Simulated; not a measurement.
# KIn3Ga2Se8, revPBE: a self-consistent calculation at fixed positions

Program: an electronic-structure code (development build), plane waves with its own PAW datasets. The cell is a known structure type with other elements put in, at an estimated volume. It was generated, and needn't be a real material.

## Input

Lengths are in Å, energies in eV and positions fractional. Keys for the starting density, mixing and convergence are left out.

```yaml
crystal:
  lattice:
    - [3.975299, 6.885421, 0.0]
    - [-3.975299, 6.885421, 0.0]
    - [0.0, 0.0, 6.402639]
  atoms:
    - { symbol: K, position: [0.0, 0.0, 0.5] }
    - { symbol: In, position: [0.5, 0.5, 0.0] }
    - { symbol: In, position: [0.0, 0.5, 0.0] }
    - { symbol: In, position: [0.5, 0.0, 0.0] }
    - { symbol: Ga, position: [0.66667, 0.66666, 0.5976] }
    - { symbol: Ga, position: [0.33333, 0.33334, 0.4024] }
    - { symbol: Se, position: [0.66667, 0.66666, 0.2346] }
    - { symbol: Se, position: [0.33333, 0.33334, 0.7654] }
    - { symbol: Se, position: [0.82064, 0.35872, 0.7614] }
    - { symbol: Se, position: [0.82064, 0.82064, 0.7614] }
    - { symbol: Se, position: [0.35872, 0.82064, 0.7614] }
    - { symbol: Se, position: [0.17936, 0.64128, 0.2386] }
    - { symbol: Se, position: [0.64128, 0.17936, 0.2386] }
    - { symbol: Se, position: [0.17936, 0.17936, 0.2386] }
kpoints:
  mp_grid: { grid: [3, 3, 3], shift: [0.0, 0.0, 0.0] }
magnetization:
  spin_polarized: false
scf:
  occupations: { method: fermi_dirac, width: 0.0105 }
  lower_state_search: "off"
hamiltonian:
  pseudopotentials: { kind: paw }
  xc: revpbe
basis:
  ecutwfc: 420
```

## Result

- Free energy: -69721.1716 eV per cell, -4980.0837 eV per atom (its zero depends on the PAW datasets)
- Energy extrapolated to zero smearing: -69721.1716 eV per cell
- Valence electrons: 202
- k-points at the start of the run: 7
- Spin: not polarised

Electrons near each atom are the smooth valence density's integral over a sphere (radii in Å: K 1.40, In 1.40, Ga 1.40, Se 1.40). The spheres may overlap, only waves up to 11 Å⁻¹ are summed, and the values aren't ionic charges.

| Atom | Electrons |
|---|---|
| K 1 | 7.97 |
| In 2 | 11.46 |
| In 3 | 11.46 |
| In 4 | 11.46 |
| Ga 5 | 12.34 |
| Ga 6 | 12.34 |
| Se 7 | 15.17 |
| Se 8 | 15.17 |
| Se 9 | 15.15 |
| Se 10 | 15.15 |
| Se 11 | 15.15 |
| Se 12 | 15.15 |
| Se 13 | 15.15 |
| Se 14 | 15.15 |

Long-wave Fourier components of the smooth valence density, as its integral over the cell times exp(-iG·r), in electrons:

| h k l | d, Å | Re | Im |
|---|---|---|---|
| 0 1 0 | 6.885 | -23.5 | 0.00 |
| 1 0 0 | 6.885 | -23.5 | 0.00 |
| 1 1 0 | 6.885 | -23.5 | 0.00 |
| 0 0 1 | 6.403 | 15.8 | 0.00 |
| 0 1 1 | 4.689 | -24.2 | 0.00 |
| 0 1 -1 | 4.689 | 6.51 | 0.00 |
| 1 0 1 | 4.689 | -24.2 | 0.00 |
| 1 0 -1 | 4.689 | 6.51 | 0.00 |
| 1 1 1 | 4.689 | 6.51 | 0.00 |
| 1 1 -1 | 4.689 | -24.2 | 0.00 |
| 1 2 0 | 3.975 | 18.9 | 0.00 |
| 1 -1 0 | 3.975 | 18.9 | 0.00 |
| 2 1 0 | 3.975 | 18.9 | 0.00 |
| 0 2 0 | 3.443 | -25.5 | 0.00 |

This state isn't known to be the ground state.
